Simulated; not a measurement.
# TeO2Dy2, PBE +U: a self-consistent calculation at fixed positions

Program: an electronic-structure code (development build), plane waves with its own PAW datasets. The cell is a known structure type with other elements put in, then strained and with its atoms displaced. It was generated, and needn't be a real material.

## Input

Lengths are in Å, energies in eV and positions fractional. Keys for the starting density, mixing and convergence are left out.

```yaml
crystal:
  lattice:
    - [0.094267, 3.943011, 0.062474]
    - [3.920014, 0.094267, 0.074151]
    - [1.889673, 1.919669, -6.084579]
  atoms:
    - { symbol: Te, position: [0.013079, 0.972669, 0.992613] }
    - { symbol: O, position: [0.256901, 0.768197, 0.494144] }
    - { symbol: O, position: [0.779559, 0.247603, 0.475544] }
    - { symbol: Dy, position: [0.290293, 0.300741, 0.32663], spin: 5.0 }
    - { symbol: Dy, position: [0.676425, 0.681255, 0.703608], spin: -5.0 }
kpoints:
  mp_grid: { grid: [5, 5, 3], shift: [0.0, 0.5, 0.0] }
magnetization:
  spin_polarized: true
scf:
  occupations: { method: cold, width: 0.1121 }
hamiltonian:
  pseudopotentials: { kind: paw }
  xc: pbe
  hubbard:
    projectors: all-electron-ortho-atomic
    sites: [{ species: Dy, l: f, u: 6.8, j: 0.57 }]
basis:
  ecutwfc: 420
```

## Result

- Free energy: -29333.4396 eV per cell, -5866.6879 eV per atom (its zero depends on the PAW datasets)
- Energy extrapolated to zero smearing: -29333.4396 eV per cell
- Valence electrons: 68
- k-points at the start of the run: 38
- Spin: collinear
- Total spin moment of the cell: about 0.0 μB

Electrons near each atom are the smooth valence density's integral over a sphere (radii in Å: Te 1.40, O 0.95, Dy 1.40). The spheres may overlap, only waves up to 11 Å⁻¹ are summed, and the values aren't ionic charges. The spin moments are the program's own, from other spheres that don't overlap.

| Atom | Electrons | Spin moment, μB |
|---|---|---|
| Te 1 | 14.26 | 0.01 |
| O 2 | 5.74 | 0.00 |
| O 3 | 5.77 | 0.01 |
| Dy 4 | 18.12 | 4.80 |
| Dy 5 | 17.70 | -4.93 |

Long-wave Fourier components of the smooth valence density, as its integral over the cell times exp(-iG·r), in electrons:

| h k l | d, Å | Re | Im |
|---|---|---|---|
| 0 0 1 | 6.147 | -10.5 | 0.77 |
| 1 0 0 | 3.784 | 1.98 | -2.12 |
| 0 1 0 | 3.771 | 1.26 | 1.28 |
| 1 0 1 | 3.718 | -9.96 | -0.56 |
| 0 1 1 | 3.691 | -11.0 | 3.20 |
| 0 0 2 | 3.074 | 0.72 | 6.17 |
| 0 1 -1 | 2.884 | 33.1 | 4.80 |
| 1 0 -1 | 2.884 | 31.7 | 3.87 |
| 1 1 1 | 2.844 | 21.7 | 3.26 |
| 1 0 2 | 2.797 | 29.9 | -1.75 |
| 0 1 2 | 2.780 | 31.4 | -0.31 |
| 1 -1 0 | 2.713 | 23.0 | -0.48 |
| 1 1 0 | 2.631 | -0.19 | -3.29 |
| 1 1 2 | 2.534 | 17.2 | 1.55 |

This state isn't known to be the ground state. An open f shell has many self-consistent states, and a run often ends in a higher one.
